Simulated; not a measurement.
# Pt3In2Gd3, PBE: a self-consistent calculation at fixed positions

Program: an electronic-structure code (development build), plane waves with its own PAW datasets. The cell is a crystal's, with a point defect. It was generated, and needn't be a real material.

## Input

Lengths are in Å, energies in eV and positions fractional. Keys for the starting density, mixing and convergence are left out.

```yaml
crystal:
  lattice:
    - [3.838761, 6.667219, 0.00316]
    - [-3.866212, 6.683068, -0.009836]
    - [0.006722, -0.001994, 3.99387]
  atoms:
    - { symbol: Pt, position: [0.021041, 0.981181, 0.495382] }
    - { symbol: In, position: [0.236165, 0.756591, 0.017944] }
    - { symbol: In, position: [0.797395, 0.972105, 0.007733] }
    - { symbol: Gd, position: [0.595597, 0.393842, 0.478828] }
    - { symbol: Gd, position: [0.428701, 0.972786, 0.50148] }
    - { symbol: Gd, position: [0.983073, 0.590609, 0.532911] }
    - { symbol: Pt, position: [0.3333, 0.332524, 0.035629] }
    - { symbol: Pt, position: [0.659316, 0.649108, 0.007918] }
kpoints:
  mp_grid: { grid: [3, 3, 5], shift: [0.0, 0.0, 0.0] }
magnetization:
  spin_polarized: false
scf:
  occupations: { method: fermi_dirac }
  lower_state_search: "off"
hamiltonian:
  pseudopotentials: { kind: paw }
  xc: pbe
basis:
  ecutwfc: 420
```

## Result

- Free energy: -76746.4549 eV per cell, -9593.3069 eV per atom (its zero depends on the PAW datasets)
- Energy extrapolated to zero smearing: -76745.1377 eV per cell
- Valence electrons: 134
- k-points at the start of the run: 23
- Spin: not polarised

Electrons near each atom are the smooth valence density's integral over a sphere (radii in Å: Pt 1.40, In 1.40, Gd 1.40). The spheres may overlap, only waves up to 11 Å⁻¹ are summed, and the values aren't ionic charges.

| Atom | Electrons |
|---|---|
| Pt 1 | 17.08 |
| In 2 | 11.65 |
| In 3 | 11.60 |
| Gd 4 | 15.82 |
| Gd 5 | 15.81 |
| Gd 6 | 15.82 |
| Pt 7 | 16.89 |
| Pt 8 | 16.97 |

Long-wave Fourier components of the smooth valence density, as its integral over the cell times exp(-iG·r), in electrons:

| h k l | d, Å | Re | Im |
|---|---|---|---|
| 0 1 0 | 6.685 | 0.05 | 15.7 |
| 1 1 0 | 6.675 | 3.81 | 9.43 |
| 1 0 0 | 6.661 | -7.97 | 0.76 |
| 0 0 1 | 3.994 | -6.37 | -4.55 |
| 1 2 0 | 3.860 | 26.7 | -5.05 |
| 1 -1 0 | 3.852 | 16.1 | -20.5 |
| 2 1 0 | 3.847 | 15.5 | 17.2 |
| 0 1 -1 | 3.434 | -6.31 | 6.52 |
| 1 0 1 | 3.429 | -14.4 | 3.27 |
| 1 1 -1 | 3.429 | -6.34 | 12.1 |
| 1 1 1 | 3.426 | -3.72 | 5.04 |
| 0 1 1 | 3.423 | -12.5 | 6.95 |
| 1 0 -1 | 3.422 | -10.8 | -6.10 |
| 0 2 0 | 3.343 | 19.7 | 9.76 |

This state isn't known to be the ground state.
